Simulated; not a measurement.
# Li4Pb2Si2S8, PBE: a self-consistent calculation at fixed positions

Program: an electronic-structure code (development build), plane waves with its own PAW datasets. The cell is a slab in vacuum. It was generated, and needn't be a real material.

## Input

Lengths are in Å, energies in eV and positions fractional. Keys for the starting density, mixing and convergence are left out.

```yaml
crystal:
  lattice:
    - [5.873201, 0.0, 0.0]
    - [2.450654, -5.330518, 0.0]
    - [0.0, 0.0, 22.366183]
  atoms:
    - { symbol: Li, position: [0.28266, 0.312647, 0.02345] }
    - { symbol: Li, position: [0.7134, 0.702387, 0.238115] }
    - { symbol: Li, position: [0.004271, 0.008642, 0.132211] }
    - { symbol: Li, position: [0.425095, 0.399717, 0.349875] }
    - { symbol: Pb, position: [0.649574, 0.647882, 0.076851] }
    - { symbol: Pb, position: [0.064961, 0.049808, 0.292323] }
    - { symbol: Si, position: [0.353387, 0.346883, 0.184858] }
    - { symbol: Si, position: [0.757067, 0.767085, 0.403076] }
    - { symbol: S, position: [0.709632, 0.338061, 0.195671] }
    - { symbol: S, position: [0.134974, 0.74395, 0.41214] }
    - { symbol: S, position: [0.378303, 0.994613, 0.18013] }
    - { symbol: S, position: [0.7754, 0.41159, 0.398321] }
    - { symbol: S, position: [0.183587, 0.553897, 0.112142] }
    - { symbol: S, position: [0.590152, 0.971496, 0.325066] }
    - { symbol: S, position: [0.742829, 0.108607, 0.045403] }
    - { symbol: S, position: [0.154144, 0.514082, 0.262269] }
kpoints:
  mp_grid: { grid: [4, 4, 1], shift: [0.5, 0.0, 0.0] }
magnetization:
  spin_polarized: false
scf:
  occupations: { method: fermi_dirac }
  lower_state_search: "off"
hamiltonian:
  pseudopotentials: { kind: paw }
  xc: pbe
basis:
  ecutwfc: 420
```

## Result

- Free energy: -33130.2550 eV per cell, -2070.6409 eV per atom (its zero depends on the PAW datasets)
- Energy extrapolated to zero smearing: -33130.2457 eV per cell
- Valence electrons: 96
- k-points at the start of the run: 8
- Spin: not polarised

Electrons near each atom are the smooth valence density's integral over a sphere (radii in Å: Li 1.40, Pb 1.40, Si 1.40, S 1.32). The spheres may overlap, only waves up to 11 Å⁻¹ are summed, and the values aren't ionic charges.

| Atom | Electrons |
|---|---|
| Li 1 | 2.53 |
| Li 2 | 2.98 |
| Li 3 | 2.91 |
| Li 4 | 2.96 |
| Pb 5 | 11.78 |
| Pb 6 | 11.81 |
| Si 7 | 4.56 |
| Si 8 | 3.75 |
| S 9 | 5.50 |
| S 10 | 5.27 |
| S 11 | 5.56 |
| S 12 | 5.39 |
| S 13 | 5.53 |
| S 14 | 5.45 |
| S 15 | 5.20 |
| S 16 | 5.49 |

Long-wave Fourier components of the smooth valence density, as its integral over the cell times exp(-iG·r), in electrons:

| h k l | d, Å | Re | Im |
|---|---|---|---|
| 0 0 1 | 22.366 | 12.0 | -67.7 |
| 0 0 2 | 11.183 | -13.4 | -5.53 |
| 0 0 3 | 7.455 | 10.0 | -15.4 |
| 0 0 4 | 5.591 | -7.01 | -13.8 |
| 1 0 0 | 5.336 | 1.20 | 5.61 |
| 0 1 0 | 5.330 | -1.15 | 2.46 |
| 1 0 1 | 5.191 | -9.29 | 1.84 |
| 1 0 -1 | 5.191 | -8.76 | 7.86 |
| 0 1 1 | 5.185 | -4.55 | -2.95 |
| 0 1 -1 | 5.185 | -3.96 | 1.42 |
| 1 1 0 | 4.942 | 3.79 | -4.22 |
| 1 1 1 | 4.826 | -8.12 | -4.88 |
| 1 1 -1 | 4.826 | 0.41 | 1.35 |
| 1 0 2 | 4.816 | -3.58 | 19.7 |

This state isn't known to be the ground state.
